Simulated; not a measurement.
# PEuS4Zn, r2SCAN: a self-consistent calculation at fixed positions

Program: an electronic-structure code (development build), plane waves with its own PAW datasets. The cell is a known structure type with other elements put in, at an estimated volume. It was generated, and needn't be a real material.

## Input

Lengths are in Å, energies in eV and positions fractional. Keys for the starting density, mixing and convergence are left out.

```yaml
crystal:
  lattice:
    - [0.0, 6.040892, 0.0]
    - [6.040892, 0.0, 0.0]
    - [3.020446, 3.020446, -4.692272]
  atoms:
    - { symbol: P, position: [0.75, 0.25, 0.5] }
    - { symbol: Eu, position: [0.5, 0.5, 0.0] }
    - { symbol: S, position: [0.412, 0.9223, 0.7304] }
    - { symbol: S, position: [0.0777, 0.1424, 0.2696] }
    - { symbol: S, position: [0.8576, 0.3473, 0.7304] }
    - { symbol: S, position: [0.6527, 0.588, 0.2696] }
    - { symbol: Zn, position: [0.0, 0.0, 0.0] }
kpoints:
  mp_grid: { grid: [4, 4, 4], shift: [0.0, 0.0, 0.0] }
magnetization:
  spin_polarized: false
scf:
  occupations: { method: methfessel_paxton, width: 0.0172 }
hamiltonian:
  pseudopotentials: { kind: paw }
  xc: r2scan
basis:
  ecutwfc: 500
```

## Result

- Free energy: -16485.4513 eV per cell, -2355.0645 eV per atom (its zero depends on the PAW datasets)
- Energy extrapolated to zero smearing: -16485.4512 eV per cell
- Valence electrons: 58
- k-points at the start of the run: 36 (the crystal's symmetry wasn't imposed)
- Spin: not polarised

Electrons near each atom are the smooth valence density's integral over a sphere (radii in Å: P 1.39, Eu 1.40, S 1.32, Zn 1.40). The spheres may overlap, only waves up to 11 Å⁻¹ are summed, and the values aren't ionic charges.

| Atom | Electrons |
|---|---|
| P 1 | 5.06 |
| Eu 2 | 15.00 |
| S 3 | 5.50 |
| S 4 | 5.50 |
| S 5 | 5.50 |
| S 6 | 5.51 |
| Zn 7 | 11.09 |

Long-wave Fourier components of the smooth valence density, as its integral over the cell times exp(-iG·r), in electrons:

| h k l | d, Å | Re | Im |
|---|---|---|---|
| 0 1 0 | 5.080 | -2.75 | -6.00 |
| 1 0 0 | 5.080 | -2.75 | 6.00 |
| 0 1 1 | 5.080 | -2.75 | 6.01 |
| 1 0 1 | 5.080 | -2.75 | -6.02 |
| 0 0 1 | 4.692 | 17.8 | -0.01 |
| 1 1 1 | 4.272 | 18.5 | 0.01 |
| 1 -1 0 | 4.272 | 18.6 | 0.01 |
| 1 1 0 | 3.159 | 20.6 | -11.0 |
| 1 -1 1 | 3.159 | 20.6 | -11.0 |
| 1 -1 -1 | 3.159 | 20.6 | 11.0 |
| 1 1 2 | 3.159 | 20.6 | 11.0 |
| 0 2 1 | 3.020 | 10.0 | -0.01 |
| 2 0 1 | 3.020 | 10.0 | 0.01 |
| 0 1 2 | 2.778 | -1.25 | -0.17 |

This state isn't known to be the ground state.
